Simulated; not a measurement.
# F3La, LDA with spin-orbit coupling: a self-consistent calculation at fixed positions

Program: an electronic-structure code (development build), plane waves with its own PAW datasets. The cell matches entry 1532322 of the Crystallography Open Database, at 1.039 times its volume per atom.

## Input

Lengths are in Å, energies in eV and positions fractional. Keys for the starting density, mixing and convergence are left out.

```yaml
crystal:
  lattice:
    - [-1.9084971, 1.9084971, 3.32986918]
    - [1.9084971, -1.9084971, 3.32986918]
    - [1.9084971, 1.9084971, -3.32986918]
  atoms:
    - { symbol: F, position: [0.25, 0.75, 0.5] }
    - { symbol: F, position: [0.75, 0.25, 0.5] }
    - { symbol: La, position: [0.0, 0.0, 0.0] }
    - { symbol: F, position: [0.5, 0.5, 0.0] }
kpoints:
  mp_grid: { grid: [5, 5, 7], shift: [0.0, 0.0, 0.5] }
magnetization:
  noncollinear: true
  spin_orbit: true
scf:
  occupations: { method: fermi_dirac }
hamiltonian:
  pseudopotentials: { kind: paw_fr }
  xc: lda
basis:
  ecutwfc: 420
```

## Result

- Free energy: -8470.5882 eV per cell, -2117.6471 eV per atom (its zero depends on the PAW datasets)
- Energy extrapolated to zero smearing: -8470.5882 eV per cell
- Valence electrons: 32
- k-points at the start of the run: 54
- Spin: spinor wavefunctions, with every site's spin moment under 0.01 μB

Electrons near each atom are the smooth valence density's integral over a sphere (radii in Å: F 0.96, La 1.40). The spheres may overlap, only waves up to 11 Å⁻¹ are summed, and the values aren't ionic charges.

| Atom | Electrons |
|---|---|
| F 1 | 6.71 |
| F 2 | 6.71 |
| La 3 | 8.05 |
| F 4 | 6.68 |

Long-wave Fourier components of the smooth valence density, as its integral over the cell times exp(-iG·r), in electrons:

| h k l | d, Å | Re | Im |
|---|---|---|---|
| 1 1 -1 | 3.330 | -1.08 | 0.00 |
| 0 1 0 | 3.312 | -1.14 | 0.00 |
| 0 1 -1 | 3.312 | -1.14 | 0.00 |
| 1 0 0 | 3.312 | -1.14 | 0.00 |
| 1 0 -1 | 3.312 | -1.14 | 0.00 |
| 0 0 1 | 2.699 | -1.81 | 0.00 |
| 1 -1 0 | 2.699 | -1.81 | 0.00 |
| 0 2 -1 | 2.097 | 14.3 | 0.00 |
| 1 1 0 | 2.097 | 14.3 | 0.00 |
| 1 1 -2 | 2.097 | 14.3 | 0.00 |
| 2 0 -1 | 2.097 | 14.3 | 0.00 |
| 1 2 -1 | 1.919 | -2.53 | 0.00 |
| 2 1 -1 | 1.919 | -2.53 | 0.00 |
| 1 2 -2 | 1.919 | -2.53 | 0.00 |

This state isn't known to be the ground state.
